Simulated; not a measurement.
# Sm2Cs2Se5SZn2, a composed functional: a self-consistent calculation at fixed positions

Program: an electronic-structure code (development build), plane waves with its own PAW datasets. The cell is a crystal's, with a point defect. It was generated, and needn't be a real material.

## Input

Lengths are in Å, energies in eV and positions fractional. Keys for the starting density, mixing and convergence are left out.

```yaml
crystal:
  lattice:
    - [4.1901, -0.007455, -0.008715]
    - [2.109053, -7.910676, 0.01271]
    - [0.023073, 0.024056, -11.111176]
  atoms:
    - { symbol: Sm, position: [0.025844, 0.0028, 0.024283] }
    - { symbol: Sm, position: [0.996516, 0.985231, 0.512475] }
    - { symbol: Cs, position: [0.787273, 0.47885, 0.73582] }
    - { symbol: Cs, position: [0.306139, 0.501445, 0.238836] }
    - { symbol: Se, position: [0.387722, 0.237065, 0.95756] }
    - { symbol: Se, position: [0.541796, 0.756473, 0.447121] }
    - { symbol: Se, position: [0.532369, 0.76417, 0.065659] }
    - { symbol: Se, position: [0.358405, 0.274063, 0.572205] }
    - { symbol: S, position: [0.026515, 0.89906, 0.729611] }
    - { symbol: Se, position: [0.023123, 0.08018, 0.256807] }
    - { symbol: Zn, position: [0.501178, 0.037653, 0.753764] }
    - { symbol: Zn, position: [0.5569, 0.877343, 0.230838] }
kpoints:
  mp_grid: { grid: [5, 3, 2], shift: [0.5, 0.5, 0.0] }
magnetization:
  spin_polarized: false
scf:
  occupations: { method: fermi_dirac, width: 0.0642 }
  lower_state_search: "off"
hamiltonian:
  pseudopotentials: { kind: paw }
  xc:
    exchange: { pbe: { weight: 1.0, kappa: 1.043, mu: 0.2419 } }
    correlation: { pbe: { weight: 1.0, beta: 0.0579 } }
basis:
  ecutwfc: 420
```

## Result

- Free energy: -62974.6192 eV per cell, -5247.8849 eV per atom (its zero depends on the PAW datasets)
- Energy extrapolated to zero smearing: -62974.3782 eV per cell
- Valence electrons: 160
- k-points at the start of the run: 16
- Spin: not polarised

Electrons near each atom are the smooth valence density's integral over a sphere (radii in Å: Sm 1.40, Cs 1.40, Se 1.40, S 1.32, Zn 1.40). The spheres may overlap, only waves up to 11 Å⁻¹ are summed, and the values aren't ionic charges.

| Atom | Electrons |
|---|---|
| Sm 1 | 13.84 |
| Sm 2 | 13.75 |
| Cs 3 | 6.74 |
| Cs 4 | 6.72 |
| Se 5 | 15.03 |
| Se 6 | 15.11 |
| Se 7 | 15.47 |
| Se 8 | 15.00 |
| S 9 | 5.47 |
| Se 10 | 15.15 |
| Zn 11 | 11.20 |
| Zn 12 | 11.65 |

Long-wave Fourier components of the smooth valence density, as its integral over the cell times exp(-iG·r), in electrons:

| h k l | d, Å | Re | Im |
|---|---|---|---|
| 0 0 1 | 11.111 | 0.51 | -11.3 |
| 0 1 0 | 7.907 | 51.0 | 1.27 |
| 0 1 -1 | 6.455 | -17.8 | 6.11 |
| 0 1 1 | 6.429 | 25.7 | -10.5 |
| 0 0 2 | 5.556 | 15.0 | -15.6 |
| 0 1 -2 | 4.555 | 1.64 | 4.25 |
| 0 1 2 | 4.536 | 3.27 | -2.29 |
| 1 1 0 | 4.054 | -6.81 | -14.6 |
| 1 0 0 | 4.047 | -23.7 | -12.9 |
| 0 2 0 | 3.953 | -2.85 | 5.81 |
| 1 1 1 | 3.812 | -25.1 | -15.6 |
| 1 0 1 | 3.809 | -2.91 | -6.55 |
| 1 1 -1 | 3.805 | 19.3 | 11.2 |
| 1 0 -1 | 3.796 | -6.32 | 2.82 |

This state isn't known to be the ground state.
